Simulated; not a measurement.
# C8Sc6Rh2, PBE: a self-consistent calculation at fixed positions

Program: an electronic-structure code (development build), plane waves with its own PAW datasets. The cell matches entry 1536110 of the Crystallography Open Database, at 0.995 times its volume per atom.

## Input

Lengths are in Å, energies in eV and positions fractional. Keys for the starting density, mixing and convergence are left out.

```yaml
crystal:
  lattice:
    - [5.592086, 0.0, 0.0]
    - [2.796043, -6.11859, 0.0]
    - [1.548895, 0.0, -5.373298]
  atoms:
    - { symbol: C, position: [0.2888, 0.2596, 0.9222] }
    - { symbol: C, position: [0.4516, 0.2596, 0.0778] }
    - { symbol: C, position: [0.7112, 0.7404, 0.0778] }
    - { symbol: C, position: [0.5484, 0.7404, 0.9222] }
    - { symbol: Sc, position: [0.3101, 0.3798, 0.5] }
    - { symbol: Sc, position: [0.6899, 0.6202, 0.5] }
    - { symbol: Sc, position: [0.7575, 0.0, 0.7575] }
    - { symbol: Sc, position: [0.2425, 0.0, 0.2425] }
    - { symbol: C, position: [0.0494, 0.742, 0.4205] }
    - { symbol: C, position: [0.2086, 0.742, 0.5795] }
    - { symbol: C, position: [0.9506, 0.258, 0.5795] }
    - { symbol: C, position: [0.7914, 0.258, 0.4205] }
    - { symbol: Rh, position: [0.26674, 0.0, 0.73315] }
    - { symbol: Rh, position: [0.73326, 0.0, 0.26685] }
    - { symbol: Sc, position: [0.18895, 0.6221, 0.0] }
    - { symbol: Sc, position: [0.81105, 0.3779, 0.0] }
kpoints:
  mp_grid: { grid: [4, 3, 4], shift: [0.0, 0.0, 0.0] }
magnetization:
  spin_polarized: false
scf:
  occupations: { method: fermi_dirac }
  lower_state_search: "off"
hamiltonian:
  pseudopotentials: { kind: paw }
  xc: pbe
basis:
  ecutwfc: 420
```

## Result

- Free energy: -27636.2933 eV per cell, -1727.2683 eV per atom (its zero depends on the PAW datasets)
- Energy extrapolated to zero smearing: -27636.2097 eV per cell
- Valence electrons: 132
- k-points at the start of the run: 26
- Spin: not polarised

Electrons near each atom are the smooth valence density's integral over a sphere (radii in Å: C 1.06, Sc 1.40, Rh 1.40). The spheres may overlap, only waves up to 11 Å⁻¹ are summed, and the values aren't ionic charges.

| Atom | Electrons |
|---|---|
| C 1 | 4.15 |
| C 2 | 4.15 |
| C 3 | 4.15 |
| C 4 | 4.15 |
| Sc 5 | 9.89 |
| Sc 6 | 9.89 |
| Sc 7 | 9.95 |
| Sc 8 | 9.95 |
| C 9 | 4.16 |
| C 10 | 4.16 |
| C 11 | 4.16 |
| C 12 | 4.16 |
| Rh 13 | 16.62 |
| Rh 14 | 16.62 |
| Sc 15 | 9.88 |
| Sc 16 | 9.88 |

Long-wave Fourier components of the smooth valence density, as its integral over the cell times exp(-iG·r), in electrons:

| h k l | d, Å | Re | Im |
|---|---|---|---|
| 0 1 0 | 6.119 | 20.2 | 0.00 |
| 0 0 1 | 5.373 | -2.15 | 0.00 |
| 1 0 0 | 4.920 | -1.96 | 0.00 |
| 1 1 0 | 4.920 | -1.96 | 0.00 |
| 1 0 1 | 4.197 | 13.6 | 0.00 |
| 1 1 1 | 4.197 | 13.6 | 0.00 |
| 0 1 1 | 4.037 | -1.99 | 0.00 |
| 0 1 -1 | 4.037 | -1.99 | 0.00 |
| 1 2 0 | 3.249 | -1.82 | 0.00 |
| 1 -1 0 | 3.249 | -1.82 | 0.00 |
| 1 0 -1 | 3.242 | -12.5 | 0.00 |
| 1 1 -1 | 3.242 | -12.5 | 0.00 |
| 0 2 0 | 3.059 | 16.9 | 0.00 |
| 1 2 1 | 3.013 | -6.66 | 0.00 |

This state isn't known to be the ground state.
